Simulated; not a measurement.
# O7Be4Te, a composed functional: a self-consistent calculation at fixed positions

Program: an electronic-structure code (development build), plane waves with its own PAW datasets. The cell is strained, with displaced atoms. It was generated, and needn't be a real material.

## Input

Lengths are in Å, energies in eV and positions fractional. Keys for the starting density, mixing and convergence are left out.

```yaml
crystal:
  lattice:
    - [0.003328, 3.90027, 3.905732]
    - [3.896909, 0.003387, 3.905673]
    - [3.899312, 3.902615, 0.000983]
  atoms:
    - { symbol: O, position: [0.763387, 0.738217, 0.751188] }
    - { symbol: O, position: [0.741882, 0.268412, 0.240285] }
    - { symbol: O, position: [0.762967, 0.248486, 0.741096] }
    - { symbol: O, position: [0.238595, 0.744327, 0.742575] }
    - { symbol: O, position: [0.257105, 0.747599, 0.259427] }
    - { symbol: O, position: [0.73871, 0.743214, 0.248453] }
    - { symbol: O, position: [0.25997, 0.23793, 0.752048] }
    - { symbol: Be, position: [0.630491, 0.626796, 0.622614] }
    - { symbol: Be, position: [0.127987, 0.615079, 0.615093] }
    - { symbol: Be, position: [0.62625, 0.631039, 0.122725] }
    - { symbol: Be, position: [0.633021, 0.11354, 0.639578] }
    - { symbol: Te, position: [0.990812, 0.009352, 0.001186] }
kpoints:
  mp_grid: { grid: [4, 4, 4], shift: [0.0, 0.0, 0.0] }
magnetization:
  spin_polarized: false
scf:
  occupations: { method: fermi_dirac }
  lower_state_search: "off"
hamiltonian:
  pseudopotentials: { kind: paw }
  xc:
    exchange: { pbe: { weight: 1.0, kappa: 1.164, mu: 0.2126 } }
    correlation: pbe
basis:
  ecutwfc: 420
```

## Result

- Free energy: -11334.5836 eV per cell, -944.5486 eV per atom (its zero depends on the PAW datasets)
- Energy extrapolated to zero smearing: -11334.5815 eV per cell
- Valence electrons: 66
- k-points at the start of the run: 36
- Spin: not polarised

Electrons near each atom are the smooth valence density's integral over a sphere (radii in Å: O 0.95, Be 1.31, Te 1.40). The spheres may overlap, only waves up to 11 Å⁻¹ are summed, and the values aren't ionic charges.

| Atom | Electrons |
|---|---|
| O 1 | 5.91 |
| O 2 | 5.82 |
| O 3 | 5.86 |
| O 4 | 5.77 |
| O 5 | 5.81 |
| O 6 | 5.82 |
| O 7 | 5.83 |
| Be 8 | 3.58 |
| Be 9 | 4.28 |
| Be 10 | 4.45 |
| Be 11 | 3.64 |
| Te 12 | 14.83 |

Long-wave Fourier components of the smooth valence density, as the integral over the cell of the density times exp(-iG·r), in electrons:

| h k l | d, Å | Re | Im |
|---|---|---|---|
| 1 1 1 | 4.507 | 8.44 | -6.92 |
| 0 0 1 | 4.505 | 10.1 | 6.66 |
| 1 0 0 | 4.502 | 10.5 | 7.37 |
| 0 1 0 | 4.502 | 9.36 | 6.17 |
| 1 1 0 | 3.905 | 15.7 | -0.92 |
| 1 0 1 | 3.900 | 15.7 | 2.94 |
| 0 1 1 | 3.896 | 15.9 | -0.50 |
| 2 1 1 | 2.760 | 4.13 | 1.50 |
| 0 1 -1 | 2.759 | 4.07 | -1.60 |
| 1 2 1 | 2.759 | 4.33 | -1.96 |
| 1 1 2 | 2.758 | 4.25 | -0.35 |
| 1 0 -1 | 2.758 | 4.09 | -0.36 |
| 1 -1 0 | 2.754 | 4.11 | -0.31 |
| 2 2 1 | 2.355 | 7.33 | 3.46 |

This state isn't known to be the ground state.
